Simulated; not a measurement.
# ReF6Rb2, a composed functional: a self-consistent calculation at fixed positions

Program: an electronic-structure code (development build), plane waves with its own PAW datasets. The cell is strained, with displaced atoms. It was generated, and needn't be a real material.

## Input

Lengths are in Å, energies in eV and positions fractional. Keys for the starting density, mixing and convergence are left out.

```yaml
crystal:
  lattice:
    - [2.988854, 5.393119, -0.201939]
    - [-2.983868, 5.39024, 0.014261]
    - [-0.170205, -0.085304, 4.747861]
  atoms:
    - { symbol: Re, position: [0.001373, 0.001337, 0.988846] }
    - { symbol: F, position: [0.305333, 0.871772, 0.223668] }
    - { symbol: F, position: [0.843124, 0.338433, 0.264841] }
    - { symbol: F, position: [0.824448, 0.849549, 0.212781] }
    - { symbol: F, position: [0.163118, 0.164209, 0.770071] }
    - { symbol: F, position: [0.146333, 0.685677, 0.788792] }
    - { symbol: F, position: [0.679207, 0.181309, 0.743868] }
    - { symbol: Rb, position: [0.346873, 0.345409, 0.282943] }
    - { symbol: Rb, position: [0.690836, 0.657779, 0.703819] }
kpoints:
  mp_grid: { grid: [4, 4, 4], shift: [0.0, 0.0, 0.5] }
magnetization:
  spin_polarized: false
scf:
  occupations: { method: fermi_dirac }
  lower_state_search: "off"
hamiltonian:
  pseudopotentials: { kind: paw }
  xc: { exchange: r2scan, correlation: pbesol }
basis:
  ecutwfc: 500
```

## Result

- Free energy: -22335.7476 eV per cell, -2481.7497 eV per atom (its zero depends on the PAW datasets)
- Energy extrapolated to zero smearing: -22335.5864 eV per cell
- Valence electrons: 75
- k-points at the start of the run: 32
- Spin: not polarised

Electrons near each atom are the smooth valence density's integral over a sphere (radii in Å: Re 1.40, F 0.96, Rb 1.40). The spheres may overlap, only waves up to 11 Å⁻¹ are summed, and the values aren't ionic charges.

| Atom | Electrons |
|---|---|
| Re 1 | 13.76 |
| F 2 | 6.78 |
| F 3 | 6.70 |
| F 4 | 6.72 |
| F 5 | 6.73 |
| F 6 | 6.76 |
| F 7 | 6.75 |
| Rb 8 | 7.47 |
| Rb 9 | 7.47 |

Long-wave Fourier components of the smooth valence density, as its integral over the cell times exp(-iG·r), in electrons:

| h k l | d, Å | Re | Im |
|---|---|---|---|
| 1 1 0 | 5.389 | 12.5 | -0.52 |
| 0 1 0 | 5.219 | 12.7 | -1.19 |
| 1 0 0 | 5.214 | 14.5 | 0.99 |
| 0 0 1 | 4.736 | 12.1 | 0.63 |
| 1 0 -1 | 3.655 | 11.6 | -4.59 |
| 1 1 -1 | 3.622 | 11.4 | 0.28 |
| 0 1 1 | 3.590 | 13.0 | 2.55 |
| 1 1 1 | 3.497 | 8.82 | 2.38 |
| 0 1 -1 | 3.430 | 10.8 | 2.98 |
| 1 0 1 | 3.374 | 12.0 | -0.92 |
| 1 2 0 | 3.078 | 5.16 | -2.67 |
| 2 1 0 | 3.076 | 5.61 | -2.07 |
| 1 -1 0 | 2.981 | 5.82 | -3.48 |
| 2 2 0 | 2.695 | -12.7 | 2.32 |

This state isn't known to be the ground state.
